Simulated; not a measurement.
# Y2O2Cl2, a composed functional: a self-consistent calculation at fixed positions

Program: an electronic-structure code (development build), plane waves with its own PAW datasets. The cell is a slab in vacuum. It was generated, and needn't be a real material.

## Input

Lengths are in Å, energies in eV and positions fractional. Keys for the starting density, mixing and convergence are left out.

```yaml
crystal:
  lattice:
    - [7.377661, 0.0, 0.0]
    - [-0.070811, 4.015105, 0.0]
    - [0.0, 0.0, 15.433945]
  atoms:
    - { symbol: "Y", position: [0.965215, 0.020706, 0.164758] }
    - { symbol: "Y", position: [0.572295, 0.536753, 0.198627] }
    - { symbol: O, position: [0.940952, 0.0355, 0.030515] }
    - { symbol: O, position: [0.865026, 0.512023, 0.135265] }
    - { symbol: Cl, position: [0.600442, 0.964356, 0.028473] }
    - { symbol: Cl, position: [0.222682, 0.518288, 0.094473] }
kpoints:
  mp_grid: { grid: [3, 5, 1], shift: [0.5, 0.5, 0.0] }
magnetization:
  spin_polarized: false
scf:
  occupations: { method: fermi_dirac }
  lower_state_search: "off"
hamiltonian:
  pseudopotentials: { kind: paw }
  xc: { exchange: { slater: 0.72, rpw86: 0.28 }, correlation: lyp }
basis:
  ecutwfc: 420
```

## Result

- Free energy: -10709.5520 eV per cell, -1784.9253 eV per atom (its zero depends on the PAW datasets)
- Energy extrapolated to zero smearing: -10709.4416 eV per cell
- Valence electrons: 48
- k-points at the start of the run: 8
- Spin: not polarised

Electrons near each atom are the smooth valence density's integral over a sphere (radii in Å: Y 1.40, O 0.95, Cl 1.28). The spheres may overlap, only waves up to 11 Å⁻¹ are summed, and the values aren't ionic charges.

| Atom | Electrons |
|---|---|
| Y 1 | 9.12 |
| Y 2 | 8.64 |
| O 3 | 5.32 |
| O 4 | 5.58 |
| Cl 5 | 5.94 |
| Cl 6 | 6.07 |

Long-wave Fourier components of the smooth valence density, as the integral over the cell of the density times exp(-iG·r), in electrons:

| h k l | d, Å | Re | Im |
|---|---|---|---|
| 0 0 1 | 15.434 | 31.1 | -29.5 |
| 0 0 2 | 7.717 | 1.15 | -30.0 |
| 1 0 0 | 7.377 | 6.09 | 10.2 |
| 1 0 1 | 6.655 | 12.2 | 2.19 |
| 1 0 -1 | 6.655 | -0.65 | 9.20 |
| 1 0 2 | 5.332 | 7.05 | -8.94 |
| 1 0 -2 | 5.332 | -2.17 | 6.05 |
| 0 0 3 | 5.145 | -11.2 | -10.2 |
| 1 0 3 | 4.220 | -6.02 | -9.43 |
| 1 0 -3 | 4.220 | -2.33 | 4.86 |
| 0 1 0 | 4.015 | -0.08 | 1.50 |
| 0 1 1 | 3.886 | 4.51 | 5.64 |
| 0 1 -1 | 3.886 | 2.04 | -4.33 |
| 0 0 4 | 3.858 | -3.18 | 3.83 |

This state isn't known to be the ground state.
